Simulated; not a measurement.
# Si4Nd2, PBE: a self-consistent calculation at fixed positions

Program: an electronic-structure code (development build), plane waves with its own PAW datasets. The cell is strained, with displaced atoms. It was generated, and needn't be a real material.

## Input

Lengths are in Å, energies in eV and positions fractional. Keys for the starting density, mixing and convergence are left out.

```yaml
crystal:
  lattice:
    - [-0.032841, 4.047551, -0.018447]
    - [4.107605, -0.032841, 0.020022]
    - [2.004361, 2.037779, -6.985812]
  atoms:
    - { symbol: Si, position: [0.403319, 0.377171, 0.169247], spin: 0.0 }
    - { symbol: Si, position: [0.168421, 0.666007, 0.674143], spin: 0.0 }
    - { symbol: Si, position: [0.369276, 0.829348, 0.347344], spin: 0.0 }
    - { symbol: Si, position: [0.559739, 0.551471, 0.822204], spin: 0.0 }
    - { symbol: Nd, position: [0.985508, 0.974456, 0.995547], spin: 3.0 }
    - { symbol: Nd, position: [0.794935, 0.290597, 0.518532], spin: -3.0 }
kpoints:
  mp_grid: { grid: [5, 5, 3], shift: [0.5, 0.5, 0.5] }
magnetization:
  spin_polarized: true
scf:
  occupations: { method: cold, width: 0.2951 }
hamiltonian:
  pseudopotentials: { kind: paw }
  xc: pbe
basis:
  ecutwfc: 420
```

## Result

- Free energy: -17208.0296 eV per cell, -2868.0049 eV per atom (its zero depends on the PAW datasets)
- Energy extrapolated to zero smearing: -17208.0670 eV per cell
- Valence electrons: 44
- k-points at the start of the run: 38
- Spin: collinear
- Total spin moment of the cell: about 0.0 μB

Electrons near each atom are the smooth valence density's integral over a sphere (radii in Å: Si 1.40, Nd 1.40). The spheres may overlap, only waves up to 11 Å⁻¹ are summed, and the values aren't ionic charges. The spin moments are the program's own, from other spheres that don't overlap.

| Atom | Electrons | Spin moment, μB |
|---|---|---|
| Si 1 | 3.51 | -0.01 |
| Si 2 | 3.84 | 0.00 |
| Si 3 | 3.60 | 0.00 |
| Si 4 | 3.76 | 0.00 |
| Nd 5 | 11.65 | 3.18 |
| Nd 6 | 11.72 | -3.11 |

Long-wave Fourier components of the smooth valence density, as its integral over the cell times exp(-iG·r), in electrons:

| h k l | d, Å | Re | Im |
|---|---|---|---|
| 0 0 1 | 6.986 | -0.28 | 2.05 |
| 0 1 0 | 3.950 | 3.12 | -4.44 |
| 0 1 1 | 3.930 | 8.39 | 5.56 |
| 1 0 1 | 3.896 | 2.80 | -4.00 |
| 1 0 0 | 3.878 | 7.37 | 5.68 |
| 0 0 2 | 3.493 | 12.1 | -1.28 |
| 0 1 -1 | 3.095 | 7.91 | 7.62 |
| 1 0 2 | 3.068 | 10.2 | 6.54 |
| 0 1 2 | 3.066 | 3.50 | -4.29 |
| 1 0 -1 | 3.042 | 5.50 | -6.29 |
| 1 -1 0 | 2.906 | -0.02 | -0.22 |
| 1 1 1 | 2.860 | 0.94 | 6.54 |
| 1 -1 1 | 2.696 | 12.8 | -1.29 |
| 1 -1 -1 | 2.671 | 12.4 | -0.19 |

This state isn't known to be the ground state. An open f shell has many self-consistent states, and a run often ends in a higher one.
